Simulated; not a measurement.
# EuGeS4Li2, PBE: a self-consistent calculation at fixed positions

Program: an electronic-structure code (development build), plane waves with its own PAW datasets. The cell is strained, with displaced atoms. It was generated, and needn't be a real material.

## Input

Lengths are in Å, energies in eV and positions fractional. Keys for the starting density, mixing and convergence are left out.

```yaml
crystal:
  lattice:
    - [-3.314821, 3.265392, 3.910372]
    - [3.398316, -3.297198, 4.008424]
    - [3.269817, 3.252195, -3.93742]
  atoms:
    - { symbol: Eu, position: [0.004817, 0.002991, 0.999942] }
    - { symbol: Ge, position: [0.502282, 0.498704, 0.994204] }
    - { symbol: S, position: [0.474005, 0.438257, 0.619089] }
    - { symbol: S, position: [0.514311, 0.113764, 0.959975] }
    - { symbol: S, position: [0.856755, 0.847877, 0.378008] }
    - { symbol: S, position: [0.170117, 0.558928, 0.021889] }
    - { symbol: Li, position: [0.733057, 0.262658, 0.503121] }
    - { symbol: Li, position: [0.250676, 0.755961, 0.507283] }
kpoints:
  mp_grid: { grid: [4, 4, 4], shift: [0.5, 0.0, 0.0] }
magnetization:
  spin_polarized: false
scf:
  occupations: { method: fermi_dirac }
  lower_state_search: "off"
hamiltonian:
  pseudopotentials: { kind: paw }
  xc: pbe
basis:
  ecutwfc: 420
```

## Result

- Free energy: -17081.2653 eV per cell, -2135.1582 eV per atom (its zero depends on the PAW datasets)
- Energy extrapolated to zero smearing: -17080.7874 eV per cell
- Valence electrons: 61
- k-points at the start of the run: 32
- Spin: not polarised

Electrons near each atom are the smooth valence density's integral over a sphere (radii in Å: Eu 1.40, Ge 1.40, S 1.32, Li 1.40). The spheres may overlap, only waves up to 11 Å⁻¹ are summed, and the values aren't ionic charges.

| Atom | Electrons |
|---|---|
| Eu 1 | 14.65 |
| Ge 2 | 13.57 |
| S 3 | 5.54 |
| S 4 | 5.36 |
| S 5 | 5.40 |
| S 6 | 5.41 |
| Li 7 | 2.76 |
| Li 8 | 2.90 |

Long-wave Fourier components of the smooth valence density, as its integral over the cell times exp(-iG·r), in electrons:

| h k l | d, Å | Re | Im |
|---|---|---|---|
| 0 1 0 | 5.153 | -0.98 | 0.35 |
| 0 1 -1 | 5.051 | -2.81 | 0.64 |
| 1 0 -1 | 5.047 | -1.64 | 1.10 |
| 1 0 0 | 5.012 | -2.85 | -1.02 |
| 1 -1 0 | 4.692 | 21.7 | -1.90 |
| 0 0 1 | 4.629 | 22.0 | 0.99 |
| 1 1 -1 | 3.959 | 12.7 | -1.21 |
| 1 -1 -1 | 3.333 | 14.0 | 1.11 |
| 1 -1 1 | 3.259 | 16.2 | 0.79 |
| 0 2 -1 | 3.057 | 24.0 | -10.5 |
| 1 1 0 | 3.022 | 22.4 | 8.10 |
| 2 0 -1 | 2.995 | 21.5 | -8.91 |
| 1 1 -2 | 2.995 | 22.4 | 7.24 |
| 1 -2 0 | 2.813 | 1.27 | -3.40 |

This state isn't known to be the ground state.
